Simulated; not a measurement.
# C2OPH5F2, PBE: a self-consistent calculation at fixed positions

Program: an electronic-structure code (development build), plane waves with its own PAW datasets. The system is an isolated atom, molecule or cluster in a periodic box.

## Input

Lengths are in Å, energies in eV and positions fractional. Keys for the starting density, mixing and convergence are left out.

```yaml
crystal:
  lattice:
    - [12.822092, 0.0, 0.0]
    - [0.0, 12.674793, 0.0]
    - [0.0, 0.0, 12.326619]
  atoms:
    - { symbol: C, position: [0.391157466, 0.444486583, 0.544550005] }
    - { symbol: O, position: [0.355893238, 0.492227377, 0.448309195] }
    - { symbol: C, position: [0.510725146, 0.461342479, 0.552287469] }
    - { symbol: P, position: [0.537445959, 0.597392311, 0.590811171] }
    - { symbol: H, position: [0.377114794, 0.360029204, 0.538529412] }
    - { symbol: H, position: [0.357457325, 0.47524619, 0.613326356] }
    - { symbol: F, position: [0.383656064, 0.438251187, 0.370198488] }
    - { symbol: F, position: [0.548511935, 0.395311234, 0.629801512] }
    - { symbol: H, position: [0.546899617, 0.43904766, 0.475958488] }
    - { symbol: H, position: [0.644106762, 0.5916165, 0.562232165] }
    - { symbol: H, position: [0.50462126, 0.639970796, 0.491422531] }
kpoints:
  mp_grid: { grid: [1, 1, 1], shift: [0.0, 0.0, 0.0] }
magnetization:
  spin_polarized: false
scf:
  occupations: { method: methfessel_paxton, width: 0.0272 }
  lower_state_search: "off"
hamiltonian:
  pseudopotentials: { kind: paw }
  xc: pbe
basis:
  ecutwfc: 420
```

## Result

- Free energy: -3514.8644 eV per cell, -319.5331 eV per atom (its zero depends on the PAW datasets)
- Energy extrapolated to zero smearing: -3514.8644 eV per cell
- Valence electrons: 38
- k-points at the start of the run: 1
- Spin: not polarised

Electrons near each atom are the smooth valence density's integral over a sphere (radii in Å: C 1.06, O 0.95, P 1.39, H 0.66, F 0.96). The spheres may overlap, only waves up to 11 Å⁻¹ are summed, and the values aren't ionic charges.

| Atom | Electrons |
|---|---|
| C 1 | 4.90 |
| O 2 | 6.27 |
| C 3 | 4.87 |
| P 4 | 5.21 |
| H 5 | 0.89 |
| H 6 | 0.96 |
| F 7 | 7.07 |
| F 8 | 6.84 |
| H 9 | 0.90 |
| H 10 | 0.75 |
| H 11 | 0.75 |

Long-wave Fourier components of the smooth valence density, as its integral over the cell times exp(-iG·r), in electrons:

| h k l | d, Å | Re | Im |
|---|---|---|---|
| 1 0 0 | 12.822 | -30.6 | -8.59 |
| 0 1 0 | 12.675 | -32.8 | -6.61 |
| 0 0 1 | 12.327 | -30.7 | 4.03 |
| 1 1 0 | 9.014 | 23.3 | 13.8 |
| 1 -1 0 | 9.014 | 29.1 | 3.15 |
| 1 0 1 | 8.886 | 18.7 | 2.48 |
| 1 0 -1 | 8.886 | 30.5 | 12.3 |
| 0 1 1 | 8.837 | 27.1 | 2.27 |
| 0 1 -1 | 8.837 | 26.3 | 7.21 |
| 1 1 1 | 7.276 | -14.2 | -6.24 |
| 1 1 -1 | 7.276 | -23.2 | -15.8 |
| 1 -1 1 | 7.276 | -17.7 | -1.44 |
| 1 -1 -1 | 7.276 | -29.6 | -5.48 |
| 2 0 0 | 6.411 | 13.8 | 9.59 |

This state isn't known to be the ground state.
